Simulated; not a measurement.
# Ag2Hg2As2S6, PBE: a self-consistent calculation at fixed positions

Program: an electronic-structure code (development build), plane waves with its own PAW datasets. The cell matches entry 9000870 of the Crystallography Open Database, at 0.974 times its volume per atom.

## Input

Lengths are in Å, energies in eV and positions fractional. Keys for the starting density, mixing and convergence are left out.

```yaml
crystal:
  lattice:
    - [-7.66443, 0.0, 0.0]
    - [-1.399789, -5.59319, 2.980097]
    - [-1.399789, 5.59319, 2.980097]
  atoms:
    - { symbol: Ag, position: [0.75, 0.9779, 0.0221] }
    - { symbol: Ag, position: [0.25, 0.0221, 0.9779] }
    - { symbol: Hg, position: [0.2109, 0.7083, 0.3415] }
    - { symbol: Hg, position: [0.7109, 0.3415, 0.7083] }
    - { symbol: As, position: [0.7126, 0.6672, 0.3718] }
    - { symbol: As, position: [0.2126, 0.3718, 0.6672] }
    - { symbol: S, position: [0.5786, 0.4229, 0.4407] }
    - { symbol: S, position: [0.0786, 0.4407, 0.4229] }
    - { symbol: S, position: [0.0172, 0.1856, 0.7538] }
    - { symbol: S, position: [0.5172, 0.7538, 0.1856] }
    - { symbol: S, position: [0.5631, 0.0225, 0.7669] }
    - { symbol: S, position: [0.0631, 0.7669, 0.0225] }
kpoints:
  mp_grid: { grid: [3, 4, 4], shift: [0.0, 0.5, 0.5] }
magnetization:
  spin_polarized: false
scf:
  occupations: { method: fermi_dirac }
  lower_state_search: "off"
hamiltonian:
  pseudopotentials: { kind: paw }
  xc: pbe
basis:
  ecutwfc: 420
```

## Result

- Free energy: -57933.8188 eV per cell, -4827.8182 eV per atom (its zero depends on the PAW datasets)
- Energy extrapolated to zero smearing: -57933.8187 eV per cell
- Valence electrons: 144
- k-points at the start of the run: 16
- Spin: not polarised

Electrons near each atom are the smooth valence density's integral over a sphere (radii in Å: Ag 1.40, Hg 1.40, As 1.40, S 1.32). The spheres may overlap, only waves up to 11 Å⁻¹ are summed, and the values aren't ionic charges.

| Atom | Electrons |
|---|---|
| Ag 1 | 18.04 |
| Ag 2 | 18.04 |
| Hg 3 | 18.63 |
| Hg 4 | 18.63 |
| As 5 | 14.21 |
| As 6 | 14.21 |
| S 7 | 5.43 |
| S 8 | 5.43 |
| S 9 | 5.37 |
| S 10 | 5.37 |
| S 11 | 5.41 |
| S 12 | 5.41 |

Long-wave Fourier components of the smooth valence density, as its integral over the cell times exp(-iG·r), in electrons:

| h k l | d, Å | Re | Im |
|---|---|---|---|
| 0 1 -1 | 5.593 | 2.28 | 0.00 |
| 0 0 1 | 5.260 | 2.38 | 4.49 |
| 0 1 0 | 5.260 | 2.38 | 4.49 |
| 1 0 1 | 5.245 | -4.77 | 1.59 |
| 1 1 0 | 5.245 | 4.77 | -1.59 |
| 1 1 -1 | 4.354 | -6.30 | 2.99 |
| 1 -1 1 | 4.354 | 6.30 | -2.99 |
| 1 0 -1 | 3.592 | 6.02 | 0.40 |
| 1 -1 0 | 3.592 | -6.02 | -0.40 |
| 2 0 1 | 3.578 | -4.29 | 11.1 |
| 2 1 0 | 3.578 | -4.29 | 11.1 |
| 2 0 0 | 3.469 | -57.1 | -34.1 |
| 0 1 -2 | 3.161 | 55.8 | 11.7 |
| 0 2 -1 | 3.161 | 55.8 | -11.7 |

This state isn't known to be the ground state.
